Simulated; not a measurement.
# Zr6Al2Fe, PBEsol: a self-consistent calculation at fixed positions

Program: an electronic-structure code (development build), plane waves with its own PAW datasets. The cell is a slab in vacuum. It was generated, and needn't be a real material.

## Input

Lengths are in Å, energies in eV and positions fractional. Keys for the starting density, mixing and convergence are left out.

```yaml
crystal:
  lattice:
    - [7.916787, 0.0, 0.0]
    - [-3.908536, -6.851377, 0.0]
    - [0.0, 0.0, 11.737853]
  atoms:
    - { symbol: Zr, position: [0.002816, 0.252459, 0.075162] }
    - { symbol: Zr, position: [0.744805, 0.743611, 0.070181] }
    - { symbol: Zr, position: [0.251027, 0.002671, 0.070926] }
    - { symbol: Al, position: [0.667559, 0.332723, 0.075421] }
    - { symbol: Al, position: [0.339274, 0.667726, 0.072458] }
    - { symbol: Fe, position: [0.997889, 0.996211, 0.218839] }
    - { symbol: Zr, position: [0.99352, 0.601021, 0.214432] }
    - { symbol: Zr, position: [0.394613, 0.390756, 0.212481] }
    - { symbol: Zr, position: [0.610379, 0.000606, 0.217402] }
kpoints:
  mp_grid: { grid: [3, 3, 1], shift: [0.0, 0.0, 0.0] }
magnetization:
  spin_polarized: false
scf:
  occupations: { method: cold, width: 0.0334 }
  lower_state_search: "off"
hamiltonian:
  pseudopotentials: { kind: paw }
  xc: pbesol
basis:
  ecutwfc: 420
```

## Result

- Free energy: -30258.0052 eV per cell, -3362.0006 eV per atom (its zero depends on the PAW datasets)
- Energy extrapolated to zero smearing: -30258.0067 eV per cell
- Valence electrons: 94
- k-points at the start of the run: 5
- Spin: not polarised

Electrons near each atom are the smooth valence density's integral over a sphere (radii in Å: Zr 1.40, Al 1.40, Fe 1.40). The spheres may overlap, only waves up to 11 Å⁻¹ are summed, and the values aren't ionic charges.

| Atom | Electrons |
|---|---|
| Zr 1 | 9.93 |
| Zr 2 | 9.91 |
| Zr 3 | 9.91 |
| Al 4 | 2.03 |
| Al 5 | 1.99 |
| Fe 6 | 15.48 |
| Zr 7 | 9.81 |
| Zr 8 | 9.83 |
| Zr 9 | 9.80 |

Long-wave Fourier components of the smooth valence density, as its integral over the cell times exp(-iG·r), in electrons:

| h k l | d, Å | Re | Im |
|---|---|---|---|
| 0 0 1 | 11.738 | 46.1 | -66.0 |
| 1 0 0 | 6.877 | 16.8 | 0.72 |
| 0 1 0 | 6.851 | 16.4 | -0.29 |
| 1 -1 0 | 6.833 | 17.5 | -0.32 |
| 1 0 1 | 5.933 | 8.76 | -12.6 |
| 1 0 -1 | 5.933 | 7.21 | 12.4 |
| 0 1 1 | 5.917 | 7.21 | -12.2 |
| 0 1 -1 | 5.917 | 8.10 | 11.9 |
| 1 -1 1 | 5.905 | 8.80 | -12.8 |
| 1 -1 -1 | 5.905 | 8.94 | 12.2 |
| 0 0 2 | 5.869 | -19.5 | -44.9 |
| 1 0 2 | 4.464 | -4.72 | -9.43 |
| 1 0 -2 | 4.464 | -4.56 | 7.73 |
| 0 1 2 | 4.457 | -5.03 | -7.33 |

This state isn't known to be the ground state.
